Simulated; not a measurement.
# V2Te2, PBE: a self-consistent calculation at fixed positions

Program: an electronic-structure code (development build), plane waves with its own PAW datasets. The cell is a known structure type with other elements put in, at an estimated volume. It was generated, and needn't be a real material.

## Input

Lengths are in Å, energies in eV and positions fractional. Keys for the starting density, mixing and convergence are left out.

```yaml
crystal:
  lattice:
    - [5.75122139, 2.87561069, 2.87561069]
    - [2.87561069, 5.75122139, 2.87561069]
    - [2.87561069, 2.87561069, 5.75122139]
  atoms:
    - { symbol: V, position: [0.0, 0.0, 0.0], spin: 3.0 }
    - { symbol: V, position: [0.5, 0.5, 0.5], spin: -3.0 }
    - { symbol: Te, position: [0.25, 0.25, 0.25] }
    - { symbol: Te, position: [0.75, 0.75, 0.75] }
kpoints:
  mp_grid: { grid: [5, 5, 5], shift: [0.0, 0.0, 0.0] }
magnetization:
  spin_polarized: true
scf:
  occupations: { method: fermi_dirac }
hamiltonian:
  pseudopotentials: { kind: paw }
  xc: pbe
basis:
  ecutwfc: 420
```

## Result

- Free energy: -19784.8170 eV per cell, -4946.2042 eV per atom (its zero depends on the PAW datasets)
- Energy extrapolated to zero smearing: -19784.7914 eV per cell
- Valence electrons: 58
- k-points at the start of the run: 19
- Spin: collinear
- Total spin moment of the cell: about 0.0 μB

Electrons near each atom are the smooth valence density's integral over a sphere (radii in Å: V 1.40, Te 1.40). The spheres may overlap, only waves up to 11 Å⁻¹ are summed, and the values aren't ionic charges. The spin moments are the program's own, from other spheres that don't overlap.

| Atom | Electrons | Spin moment, μB |
|---|---|---|
| V 1 | 11.86 | 2.61 |
| V 2 | 11.86 | -2.61 |
| Te 3 | 14.24 | 0.00 |
| Te 4 | 14.24 | 0.00 |

Long-wave Fourier components of the smooth valence density, as the integral over the cell of the density times exp(-iG·r), in electrons:

| h k l | d, Å | Re | Im |
|---|---|---|---|
| 1 0 1 | 3.321 | -2.60 | 0.00 |
| 1 1 0 | 3.321 | -2.60 | 0.00 |
| 0 1 1 | 3.321 | -2.60 | 0.00 |
| 2 2 2 | 3.321 | -2.53 | 0.00 |
| 2 1 1 | 2.876 | 34.2 | 0.00 |
| 1 2 1 | 2.876 | 34.2 | 0.00 |
| 1 1 2 | 2.876 | 34.2 | 0.00 |
| 0 1 -1 | 2.033 | 24.0 | 0.00 |
| 1 0 -1 | 2.033 | 24.0 | 0.00 |
| 1 -1 0 | 2.033 | 24.0 | 0.00 |
| 3 2 3 | 2.033 | 24.1 | 0.00 |
| 3 3 2 | 2.033 | 24.1 | 0.00 |
| 2 3 3 | 2.033 | 24.1 | 0.00 |
| 2 0 0 | 1.734 | -0.04 | 0.00 |

This state isn't known to be the ground state.
